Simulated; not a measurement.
# Bi2As2O8, PBE: a self-consistent calculation at fixed positions

Program: an electronic-structure code (development build), plane waves with its own PAW datasets. The cell is strained, with displaced atoms. It was generated, and needn't be a real material.

## Input

Lengths are in Å, energies in eV and positions fractional. Keys for the starting density, mixing and convergence are left out.

```yaml
crystal:
  lattice:
    - [-0.002091, 4.854387, -0.033195]
    - [4.899106, -0.002091, 0.031019]
    - [2.412787, 2.464374, -5.74971]
  atoms:
    - { symbol: Bi, position: [0.491726, 0.48566, 0.016486] }
    - { symbol: Bi, position: [0.24896, 0.754689, 0.515515] }
    - { symbol: As, position: [0.98956, 0.985043, 0.01002] }
    - { symbol: As, position: [0.737627, 0.252623, 0.490459] }
    - { symbol: O, position: [0.218427, 0.274798, 0.86096] }
    - { symbol: O, position: [0.052216, 0.171862, 0.333424] }
    - { symbol: O, position: [0.917379, 0.844409, 0.839729] }
    - { symbol: O, position: [0.617714, 0.478462, 0.329053] }
    - { symbol: O, position: [0.524356, 0.968756, 0.652461] }
    - { symbol: O, position: [0.714386, 0.071114, 0.171676] }
    - { symbol: O, position: [0.819656, 0.392725, 0.640474] }
    - { symbol: O, position: [0.129668, 0.74489, 0.178626] }
kpoints:
  mp_grid: { grid: [4, 4, 3], shift: [0.5, 0.5, 0.0] }
magnetization:
  spin_polarized: false
scf:
  occupations: { method: fermi_dirac }
  lower_state_search: "off"
hamiltonian:
  pseudopotentials: { kind: paw }
  xc: pbe
basis:
  ecutwfc: 420
```

## Result

- Free energy: -39035.0796 eV per cell, -3252.9233 eV per atom (its zero depends on the PAW datasets)
- Energy extrapolated to zero smearing: -39035.0796 eV per cell
- Valence electrons: 108
- k-points at the start of the run: 24
- Spin: not polarised

Electrons near each atom are the smooth valence density's integral over a sphere (radii in Å: Bi 1.40, As 1.40, O 0.95). The spheres may overlap, only waves up to 11 Å⁻¹ are summed, and the values aren't ionic charges.

| Atom | Electrons |
|---|---|
| Bi 1 | 12.60 |
| Bi 2 | 12.56 |
| As 3 | 18.32 |
| As 4 | 19.16 |
| O 5 | 5.99 |
| O 6 | 5.90 |
| O 7 | 5.87 |
| O 8 | 6.04 |
| O 9 | 6.08 |
| O 10 | 6.02 |
| O 11 | 5.98 |
| O 12 | 5.86 |

Long-wave Fourier components of the smooth valence density, as its integral over the cell times exp(-iG·r), in electrons:

| h k l | d, Å | Re | Im |
|---|---|---|---|
| 0 0 1 | 5.748 | -0.62 | -3.46 |
| 0 1 0 | 4.527 | 6.43 | -6.72 |
| 1 0 1 | 4.494 | 9.10 | -7.26 |
| 0 1 1 | 4.486 | 3.70 | 7.58 |
| 1 0 0 | 4.450 | 6.69 | 7.73 |
| 1 -1 0 | 3.449 | 0.02 | -2.72 |
| 1 1 1 | 3.447 | -0.47 | -0.59 |
| 0 1 -1 | 3.037 | 6.66 | 4.55 |
| 1 0 2 | 3.028 | 3.08 | 6.04 |
| 0 1 2 | 3.000 | 7.09 | -5.82 |
| 1 0 -1 | 2.988 | 5.58 | -5.79 |
| 1 -1 1 | 2.982 | 39.7 | -0.02 |
| 1 1 2 | 2.957 | 35.3 | -2.36 |
| 1 1 0 | 2.955 | 35.5 | 3.28 |

This state isn't known to be the ground state.
